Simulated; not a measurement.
# Mn2Br6Cs2, r2SCAN with spin-orbit coupling: a self-consistent calculation at fixed positions

Program: an electronic-structure code (development build), plane waves with its own PAW datasets. The cell matches entry 1532232 of the Crystallography Open Database, at 1.036 times its volume per atom.

## Input

Lengths are in Å, energies in eV and positions fractional. Keys for the starting density, mixing and convergence are left out.

```yaml
crystal:
  lattice:
    - [3.853574, 6.674585, 0.0]
    - [-3.853574, 6.674585, 0.0]
    - [0.0, 0.0, 6.595288]
  atoms:
    - { symbol: Mn, position: [0.0, 0.0, 0.0] }
    - { symbol: Mn, position: [0.0, 0.0, 0.5] }
    - { symbol: Br, position: [0.153, 0.153, 0.25] }
    - { symbol: Br, position: [0.847, 0.306, 0.75] }
    - { symbol: Br, position: [0.694, 0.153, 0.25] }
    - { symbol: Br, position: [0.847, 0.847, 0.75] }
    - { symbol: Br, position: [0.153, 0.694, 0.25] }
    - { symbol: Br, position: [0.306, 0.847, 0.75] }
    - { symbol: Cs, position: [0.3333, 0.3334, 0.75] }
    - { symbol: Cs, position: [0.6666, 0.6667, 0.25] }
kpoints:
  mp_grid: { grid: [3, 3, 3], shift: [0.0, 0.0, 0.0] }
magnetization:
  noncollinear: true
  spin_orbit: true
scf:
  occupations: { method: fermi_dirac }
hamiltonian:
  pseudopotentials: { kind: paw_fr }
  xc: r2scan
basis:
  ecutwfc: 500
```

## Result

- Free energy: -35897.8655 eV per cell, -3589.7866 eV per atom (its zero depends on the PAW datasets)
- Energy extrapolated to zero smearing: -35897.6900 eV per cell
- Valence electrons: 90
- k-points at the start of the run: 8
- Spin: spinor wavefunctions, with every site's spin moment under 0.01 μB

Electrons near each atom are the smooth valence density's integral over a sphere (radii in Å: Mn 1.40, Br 1.40, Cs 1.40). The spheres may overlap, only waves up to 11 Å⁻¹ are summed, and the values aren't ionic charges.

| Atom | Electrons |
|---|---|
| Mn 1 | 14.09 |
| Mn 2 | 14.09 |
| Br 3 | 6.11 |
| Br 4 | 6.11 |
| Br 5 | 6.11 |
| Br 6 | 6.11 |
| Br 7 | 6.11 |
| Br 8 | 6.11 |
| Cs 9 | 6.67 |
| Cs 10 | 6.67 |

Long-wave Fourier components of the smooth valence density, as its integral over the cell times exp(-iG·r), in electrons:

| h k l | d, Å | Re | Im |
|---|---|---|---|
| 0 1 0 | 6.675 | 30.0 | 0.00 |
| 1 0 0 | 6.675 | 30.0 | 0.00 |
| 1 1 0 | 6.675 | 30.0 | 0.00 |
| 0 1 1 | 4.691 | 2.53 | 0.00 |
| 0 1 -1 | 4.691 | -2.53 | 0.00 |
| 1 0 1 | 4.691 | 2.53 | 0.00 |
| 1 0 -1 | 4.691 | -2.53 | 0.00 |
| 1 1 1 | 4.691 | -2.53 | 0.00 |
| 1 1 -1 | 4.691 | 2.53 | 0.00 |
| 1 -1 0 | 3.854 | 24.4 | 0.01 |
| 1 2 0 | 3.854 | 24.4 | 0.00 |
| 2 1 0 | 3.854 | 24.4 | 0.00 |
| 0 2 0 | 3.337 | 8.34 | 0.00 |
| 2 0 0 | 3.337 | 8.34 | 0.00 |

A later search on this cell and these settings reached a state 665 meV per atom lower, so the state above isn't the ground state.
